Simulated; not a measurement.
# Fe2O4H4, PBEsol +U: a self-consistent calculation at fixed positions

Program: an electronic-structure code (development build), plane waves with its own PAW datasets. The cell is a known structure type with other elements put in, at an estimated volume. It was generated, and needn't be a real material.

## Input

Lengths are in Å, energies in eV and positions fractional. Keys for the starting density, mixing and convergence are left out.

```yaml
crystal:
  lattice:
    - [1.540194, 2.667692, 4.672542]
    - [-1.540194, 2.667692, 0.0]
    - [1.540194, 2.667692, -4.672542]
  atoms:
    - { symbol: Fe, position: [0.0, 0.0, 0.0], spin: 4.0 }
    - { symbol: Fe, position: [0.5, 0.0, 0.5], spin: 4.0 }
    - { symbol: O, position: [0.27745, 0.3334, 0.05585] }
    - { symbol: O, position: [0.77745, 0.3334, 0.55585] }
    - { symbol: O, position: [0.22255, 0.6666, 0.44415] }
    - { symbol: O, position: [0.72255, 0.6666, 0.94415] }
    - { symbol: H, position: [0.3818, 0.3334, 0.9515] }
    - { symbol: H, position: [0.8818, 0.3334, 0.4515] }
    - { symbol: H, position: [0.1182, 0.6666, 0.5485] }
    - { symbol: H, position: [0.6182, 0.6666, 0.0485] }
kpoints:
  mp_grid: { grid: [4, 7, 4], shift: [0.0, 0.5, 0.0] }
magnetization:
  spin_polarized: true
scf:
  occupations: { method: fermi_dirac }
hamiltonian:
  pseudopotentials: { kind: paw }
  xc: pbesol
  hubbard:
    projectors: all-electron-ortho-atomic
    sites: [{ species: Fe, l: d, u_eff: 2.89 }]
    double_counting: amf
basis:
  ecutwfc: 420
```

## Result

- Free energy: -11205.6940 eV per cell, -1120.5694 eV per atom (its zero depends on the PAW datasets)
- Energy extrapolated to zero smearing: -11205.6940 eV per cell
- Valence electrons: 60
- k-points at the start of the run: 58
- Spin: collinear, with every site's spin moment under 0.01 μB

Electrons near each atom are the smooth valence density's integral over a sphere (radii in Å: Fe 1.40, O 0.95, H 0.66). The spheres may overlap, only waves up to 11 Å⁻¹ are summed, and the values aren't ionic charges.

| Atom | Electrons |
|---|---|
| Fe 1 | 15.90 |
| Fe 2 | 15.90 |
| O 3 | 5.86 |
| O 4 | 5.86 |
| O 5 | 5.86 |
| O 6 | 5.86 |
| H 7 | 1.04 |
| H 8 | 1.04 |
| H 9 | 1.04 |
| H 10 | 1.04 |

Long-wave Fourier components of the smooth valence density, as its integral over the cell times exp(-iG·r), in electrons:

| h k l | d, Å | Re | Im |
|---|---|---|---|
| 1 0 -1 | 4.673 | 28.5 | 0.00 |
| 0 1 0 | 2.668 | 12.2 | 0.00 |
| 1 0 1 | 2.668 | 12.2 | 0.00 |
| 1 1 1 | 2.668 | 12.2 | 0.00 |
| 2 0 -2 | 2.336 | 6.29 | 0.00 |
| 0 0 2 | 2.317 | 31.5 | 0.00 |
| 1 -1 -1 | 2.317 | 31.5 | 0.00 |
| 1 1 -1 | 2.317 | 5.75 | 0.00 |
| 2 0 0 | 2.317 | 5.75 | 0.00 |
| 0 1 2 | 2.317 | 5.75 | 0.00 |
| 2 1 0 | 2.317 | 31.5 | 0.00 |
| 1 0 -3 | 1.758 | 21.1 | 0.00 |
| 2 1 -2 | 1.758 | 16.9 | 0.00 |
| 2 -1 -2 | 1.758 | 21.1 | 0.00 |

This state isn't known to be the ground state.
